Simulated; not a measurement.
# Mg2Au6P2, r2SCAN: a self-consistent calculation at fixed positions

Program: an electronic-structure code (development build), plane waves with its own PAW datasets. The cell is a known structure type with other elements put in, at an estimated volume. It was generated, and needn't be a real material.

## Input

Lengths are in Å, energies in eV and positions fractional. Keys for the starting density, mixing and convergence are left out.

```yaml
crystal:
  lattice:
    - [5.961464, 0.0, 0.0]
    - [-2.980732, 5.162783, 0.0]
    - [0.0, -3.441852, 6.266175]
  atoms:
    - { symbol: Mg, position: [0.16788, 0.33576, 0.50364] }
    - { symbol: Mg, position: [0.83212, 0.66424, 0.49636] }
    - { symbol: Au, position: [0.41104, 0.15724, 0.24522] }
    - { symbol: Au, position: [0.08798, 0.49902, 0.24522] }
    - { symbol: Au, position: [0.7462, 0.83418, 0.24522] }
    - { symbol: Au, position: [0.58896, 0.84276, 0.75478] }
    - { symbol: Au, position: [0.91202, 0.50098, 0.75478] }
    - { symbol: Au, position: [0.2538, 0.16582, 0.75478] }
    - { symbol: P, position: [0.44516, 0.89032, 0.33548] }
    - { symbol: P, position: [0.55484, 0.10968, 0.66452] }
kpoints:
  mp_grid: { grid: [4, 4, 3], shift: [0.0, 0.5, 0.0] }
magnetization:
  spin_polarized: false
scf:
  occupations: { method: fermi_dirac, width: 0.0386 }
  lower_state_search: "off"
hamiltonian:
  pseudopotentials: { kind: paw }
  xc: r2scan
basis:
  ecutwfc: 500
```

## Result

- Free energy: -84346.5160 eV per cell, -8434.6516 eV per atom (its zero depends on the PAW datasets)
- Energy extrapolated to zero smearing: -84346.5086 eV per cell
- Valence electrons: 144
- k-points at the start of the run: 24
- Spin: not polarised

Electrons near each atom are the smooth valence density's integral over a sphere (radii in Å: Mg 1.40, Au 1.40, P 1.39). The spheres may overlap, only waves up to 11 Å⁻¹ are summed, and the values aren't ionic charges.

| Atom | Electrons |
|---|---|
| Mg 1 | 9.47 |
| Mg 2 | 9.47 |
| Au 3 | 18.19 |
| Au 4 | 18.19 |
| Au 5 | 18.18 |
| Au 6 | 18.19 |
| Au 7 | 18.19 |
| Au 8 | 18.18 |
| P 9 | 6.89 |
| P 10 | 6.89 |

Long-wave Fourier components of the smooth valence density, as its integral over the cell times exp(-iG·r), in electrons:

| h k l | d, Å | Re | Im |
|---|---|---|---|
| 0 0 1 | 6.266 | -19.1 | 0.00 |
| 1 0 0 | 4.978 | 1.35 | 0.00 |
| 1 -1 0 | 4.978 | 1.36 | 0.00 |
| 0 1 -1 | 4.978 | 1.35 | 0.00 |
| 1 0 -1 | 4.525 | -1.99 | 0.00 |
| 1 -1 1 | 4.525 | -1.98 | 0.00 |
| 0 1 0 | 4.525 | -1.97 | 0.00 |
| 0 1 -2 | 3.475 | -7.73 | 0.00 |
| 1 0 1 | 3.475 | -7.77 | 0.00 |
| 1 -1 -1 | 3.475 | -7.76 | 0.00 |
| 0 0 2 | 3.133 | -60.2 | 0.00 |
| 1 0 -2 | 3.039 | 8.78 | 0.00 |
| 1 -1 2 | 3.039 | 8.80 | 0.00 |
| 0 1 1 | 3.039 | 8.76 | 0.00 |

This state isn't known to be the ground state.
